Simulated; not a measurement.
# Y2Sb2O8, r2SCAN: a self-consistent calculation at fixed positions

Program: an electronic-structure code (development build), plane waves with its own PAW datasets. The cell is disordered. It was generated, and needn't be a real material.

## Input

Lengths are in Å, energies in eV and positions fractional. Keys for the starting density, mixing and convergence are left out.

```yaml
crystal:
  lattice:
    - [5.983388, -0.367121, -0.936936]
    - [-0.854535, 4.887185, 0.353032]
    - [-0.267817, -1.623893, 5.812093]
  atoms:
    - { symbol: "Y", position: [0.253931, 0.556628, 0.140958] }
    - { symbol: "Y", position: [0.838161, 0.926137, 0.136173] }
    - { symbol: Sb, position: [0.832665, 0.491836, 0.445442] }
    - { symbol: Sb, position: [0.500226, 0.649429, 0.656192] }
    - { symbol: O, position: [0.278052, 0.202204, 0.416754] }
    - { symbol: O, position: [0.155742, 0.684039, 0.738956] }
    - { symbol: O, position: [0.448077, 0.102494, 0.166131] }
    - { symbol: O, position: [0.073434, 0.240543, 0.680515] }
    - { symbol: O, position: [0.185885, 0.023214, 0.926298] }
    - { symbol: O, position: [0.603585, 0.076027, 0.510144] }
    - { symbol: O, position: [0.283674, 0.028023, 0.657624] }
    - { symbol: O, position: [0.493869, 0.257964, 0.920811] }
kpoints:
  mp_grid: { grid: [3, 4, 3], shift: [0.5, 0.5, 0.0] }
magnetization:
  spin_polarized: false
scf:
  occupations: { method: gaussian, width: 0.0177 }
  lower_state_search: "off"
hamiltonian:
  pseudopotentials: { kind: paw }
  xc: r2scan
basis:
  ecutwfc: 500
```

## Result

- Free energy: -25240.3310 eV per cell, -2103.3609 eV per atom (its zero depends on the PAW datasets)
- Energy extrapolated to zero smearing: -25240.3300 eV per cell
- Valence electrons: 100
- k-points at the start of the run: 18
- Spin: not polarised

Electrons near each atom are the smooth valence density's integral over a sphere (radii in Å: Y 1.40, Sb 1.40, O 0.95). The spheres may overlap, only waves up to 11 Å⁻¹ are summed, and the values aren't ionic charges.

| Atom | Electrons |
|---|---|
| Y 1 | 8.66 |
| Y 2 | 8.73 |
| Sb 3 | 13.06 |
| Sb 4 | 13.03 |
| O 5 | 5.46 |
| O 6 | 5.54 |
| O 7 | 5.40 |
| O 8 | 5.38 |
| O 9 | 5.48 |
| O 10 | 5.46 |
| O 11 | 5.35 |
| O 12 | 5.40 |

Long-wave Fourier components of the smooth valence density, as its integral over the cell times exp(-iG·r), in electrons:

| h k l | d, Å | Re | Im |
|---|---|---|---|
| 0 0 1 | 5.771 | -11.5 | 6.30 |
| 1 0 0 | 5.730 | -9.16 | -11.7 |
| 0 1 0 | 4.686 | 0.04 | -3.46 |
| 1 0 -1 | 4.639 | -9.44 | -4.86 |
| 1 -1 0 | 4.265 | 1.39 | -6.49 |
| 0 1 -1 | 4.162 | 16.3 | 2.27 |
| 1 0 1 | 3.663 | 11.3 | -12.9 |
| 1 -1 1 | 3.510 | 3.48 | 4.01 |
| 1 -1 -1 | 3.356 | 7.70 | -1.74 |
| 0 1 1 | 3.272 | 5.43 | 0.38 |
| 1 1 -1 | 3.241 | -6.54 | 9.92 |
| 1 1 0 | 3.210 | -6.76 | -4.41 |
| 0 0 2 | 2.885 | 2.30 | -13.1 |
| 2 0 0 | 2.865 | -3.98 | 3.27 |

This state isn't known to be the ground state.
